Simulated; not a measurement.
# La2Fe2P2O2, r2SCAN with spin-orbit coupling: a self-consistent calculation at fixed positions

Program: an electronic-structure code (development build), plane waves with its own PAW datasets. The cell is a known structure type with other elements put in, at an estimated volume. It was generated, and needn't be a real material.

## Input

Lengths are in Å, energies in eV and positions fractional. Keys for the starting density, mixing and convergence are left out.

```yaml
crystal:
  lattice:
    - [3.937152, 0.0, 0.0]
    - [0.0, 3.937152, 0.0]
    - [0.0, 0.0, 8.528237]
  atoms:
    - { symbol: La, position: [0.25, 0.25, 0.14154] }
    - { symbol: La, position: [0.75, 0.75, 0.85846] }
    - { symbol: Fe, position: [0.75, 0.25, 0.5], spin: 4, spin_axis: [0.0, 0.0, 1.0] }
    - { symbol: Fe, position: [0.25, 0.75, 0.5], spin: -4, spin_axis: [0.0, 0.0, 1.0] }
    - { symbol: P, position: [0.25, 0.25, 0.6512] }
    - { symbol: P, position: [0.75, 0.75, 0.3488] }
    - { symbol: O, position: [0.75, 0.25, 0.0] }
    - { symbol: O, position: [0.25, 0.75, 0.0] }
kpoints:
  mp_grid: { grid: [5, 5, 2], shift: [0.5, 0.5, 0.5] }
magnetization:
  noncollinear: true
  spin_orbit: true
scf:
  occupations: { method: fermi_dirac }
hamiltonian:
  pseudopotentials: { kind: paw_fr }
  xc: r2scan
basis:
  ecutwfc: 500
```

## Result

- Free energy: -24136.4639 eV per cell, -3017.0580 eV per atom (its zero depends on the PAW datasets)
- Energy extrapolated to zero smearing: -24136.3963 eV per cell
- Valence electrons: 76
- k-points at the start of the run: 9
- Spin: spinor wavefunctions
- Total spin moment of the cell: about (0.0, 0.0, 0.0) μB

Electrons near each atom are the smooth valence density's integral over a sphere (radii in Å: La 1.40, Fe 1.40, P 1.39, O 0.95). The spheres may overlap, only waves up to 11 Å⁻¹ are summed, and the values aren't ionic charges. The spin moments are the program's own, under a smooth weight round each atom that overlaps its neighbours', so an atom can show some of a neighbour's spin and they needn't add up to the total.

| Atom | Electrons | Spin moment (x, y, z), μB |
|---|---|---|
| La 1 | 8.37 | 0.00, 0.00, 0.00 |
| La 2 | 8.37 | 0.00, 0.00, 0.00 |
| Fe 3 | 15.79 | 0.00, 0.00, 2.50 |
| Fe 4 | 15.79 | 0.00, 0.00, -2.50 |
| P 5 | 4.82 | 0.00, 0.00, 0.00 |
| P 6 | 4.82 | 0.00, 0.00, 0.00 |
| O 7 | 5.81 | 0.00, 0.00, -0.01 |
| O 8 | 5.81 | 0.00, 0.00, 0.01 |

Long-wave Fourier components of the smooth valence density, as its integral over the cell times exp(-iG·r), in electrons:

| h k l | d, Å | Re | Im |
|---|---|---|---|
| 0 0 1 | 8.528 | -12.0 | 0.00 |
| 0 0 2 | 4.264 | 32.7 | 0.00 |
| 0 1 1 | 3.575 | -4.05 | 0.00 |
| 0 1 -1 | 3.575 | 4.05 | 0.00 |
| 1 0 1 | 3.575 | -4.05 | 0.00 |
| 1 0 -1 | 3.575 | 4.05 | 0.00 |
| 0 1 2 | 2.893 | -10.6 | 0.00 |
| 0 1 -2 | 2.893 | 10.6 | 0.00 |
| 1 0 2 | 2.893 | -10.6 | 0.00 |
| 1 0 -2 | 2.893 | 10.6 | 0.00 |
| 0 0 3 | 2.843 | -16.7 | 0.00 |
| 1 1 0 | 2.784 | 20.4 | 0.00 |
| 1 -1 0 | 2.784 | -20.4 | 0.00 |
| 1 1 1 | 2.647 | -15.2 | 0.00 |

This state isn't known to be the ground state.
